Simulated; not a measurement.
# Mo2Ru6, r2SCAN: a self-consistent calculation at fixed positions

Program: an electronic-structure code (development build), plane waves with its own PAW datasets. The cell is a known structure type with other elements put in, then strained and with its atoms displaced. It was generated, and needn't be a real material.

## Input

Lengths are in Å, energies in eV and positions fractional. Keys for the starting density, mixing and convergence are left out.

```yaml
crystal:
  lattice:
    - [2.743965, 4.800116, -0.047002]
    - [-2.712859, 4.782156, 0.003431]
    - [-0.040209, -0.020056, 4.406181]
  atoms:
    - { symbol: Mo, position: [0.323659, 0.35599, 0.24418] }
    - { symbol: Mo, position: [0.658203, 0.680609, 0.759729] }
    - { symbol: Ru, position: [0.799497, 0.878, 0.277501] }
    - { symbol: Ru, position: [0.184933, 0.631655, 0.769607] }
    - { symbol: Ru, position: [0.310854, 0.882365, 0.277354] }
    - { symbol: Ru, position: [0.186556, 0.180929, 0.747405] }
    - { symbol: Ru, position: [0.887076, 0.306897, 0.226475] }
    - { symbol: Ru, position: [0.683502, 0.176122, 0.770493] }
kpoints:
  mp_grid: { grid: [4, 4, 4], shift: [0.0, 0.5, 0.0] }
magnetization:
  spin_polarized: false
scf:
  occupations: { method: gaussian, width: 0.2487 }
  lower_state_search: "off"
hamiltonian:
  pseudopotentials: { kind: paw }
  xc: r2scan
basis:
  ecutwfc: 500
```

## Result

- Free energy: -45278.1750 eV per cell, -5659.7719 eV per atom (its zero depends on the PAW datasets)
- Energy extrapolated to zero smearing: -45278.0690 eV per cell
- Valence electrons: 124
- k-points at the start of the run: 32
- Spin: not polarised

Electrons near each atom are the smooth valence density's integral over a sphere (radii in Å: Mo 1.40, Ru 1.40). The spheres may overlap, only waves up to 11 Å⁻¹ are summed, and the values aren't ionic charges.

| Atom | Electrons |
|---|---|
| Mo 1 | 12.99 |
| Mo 2 | 12.73 |
| Ru 3 | 15.36 |
| Ru 4 | 15.45 |
| Ru 5 | 15.51 |
| Ru 6 | 15.58 |
| Ru 7 | 15.56 |
| Ru 8 | 15.41 |

Long-wave Fourier components of the smooth valence density, as its integral over the cell times exp(-iG·r), in electrons:

| h k l | d, Å | Re | Im |
|---|---|---|---|
| 1 1 0 | 4.791 | -2.36 | 0.20 |
| 1 0 0 | 4.754 | 3.09 | -3.84 |
| 0 1 0 | 4.728 | 5.54 | -6.90 |
| 0 0 1 | 4.405 | 1.52 | 0.31 |
| 1 0 -1 | 3.265 | -1.30 | 5.30 |
| 1 1 -1 | 3.257 | 6.88 | 0.48 |
| 0 1 1 | 3.242 | -2.59 | -11.4 |
| 1 1 1 | 3.228 | -3.32 | 1.12 |
| 0 1 -1 | 3.205 | -5.11 | 3.91 |
| 1 0 1 | 3.199 | 2.84 | -2.65 |
| 2 1 0 | 2.764 | -3.95 | -0.14 |
| 1 2 0 | 2.749 | -3.79 | -5.54 |
| 1 -1 0 | 2.728 | -2.58 | 9.98 |
| 2 2 0 | 2.396 | -29.4 | 5.45 |

This state isn't known to be the ground state.
